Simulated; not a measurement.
# Hg2Yb2, r2SCAN: a self-consistent calculation at fixed positions

Program: an electronic-structure code (development build), plane waves with its own PAW datasets. The cell matches entry 1523868 of the Crystallography Open Database, at 1.020 times its volume per atom.

## Input

Lengths are in Å, energies in eV and positions fractional. Keys for the starting density, mixing and convergence are left out.

```yaml
crystal:
  lattice:
    - [3.7557403, 0.0, 3.7557403]
    - [0.0, 3.7557403, 0.0]
    - [3.7557403, 0.0, -3.7557403]
  atoms:
    - { symbol: Hg, position: [0.0, 0.0, 0.0] }
    - { symbol: Hg, position: [0.5, 0.0, 0.5] }
    - { symbol: Yb, position: [0.0, 0.5, 0.5] }
    - { symbol: Yb, position: [0.5, 0.5, 0.0] }
kpoints:
  mp_grid: { grid: [4, 5, 4], shift: [0.0, 0.5, 0.0] }
magnetization:
  spin_polarized: true
scf:
  occupations: { method: fermi_dirac }
hamiltonian:
  pseudopotentials: { kind: paw }
  xc: r2scan
basis:
  ecutwfc: 500
```

## Result

- Free energy: -55269.9273 eV per cell, -13817.4818 eV per atom (its zero depends on the PAW datasets)
- Energy extrapolated to zero smearing: -55269.8215 eV per cell
- Valence electrons: 88
- k-points at the start of the run: 18
- Spin: collinear, with every site's spin moment under 0.01 μB

Electrons near each atom are the smooth valence density's integral over a sphere (radii in Å: Hg 1.40, Yb 1.40). The spheres may overlap, only waves up to 11 Å⁻¹ are summed, and the values aren't ionic charges.

| Atom | Electrons |
|---|---|
| Hg 1 | 18.66 |
| Hg 2 | 18.66 |
| Yb 3 | 21.98 |
| Yb 4 | 21.98 |

Long-wave Fourier components of the smooth valence density, as its integral over the cell times exp(-iG·r), in electrons:

| h k l | d, Å | Re | Im |
|---|---|---|---|
| 0 1 0 | 3.756 | -7.40 | 0.00 |
| 1 0 1 | 3.756 | -7.43 | 0.00 |
| 1 0 -1 | 3.756 | -7.43 | 0.00 |
| 0 0 2 | 2.656 | 52.7 | 0.00 |
| 1 1 1 | 2.656 | 52.7 | 0.00 |
| 1 1 -1 | 2.656 | 52.7 | 0.00 |
| 1 -1 1 | 2.656 | 52.7 | 0.00 |
| 1 -1 -1 | 2.656 | 52.7 | 0.00 |
| 2 0 0 | 2.656 | 52.7 | 0.00 |
| 0 1 2 | 2.168 | -8.73 | 0.00 |
| 0 1 -2 | 2.168 | -8.73 | 0.00 |
| 2 1 0 | 2.168 | -8.73 | 0.00 |
| 2 -1 0 | 2.168 | -8.73 | 0.00 |
| 0 2 0 | 1.878 | 36.2 | 0.00 |

This state isn't known to be the ground state.
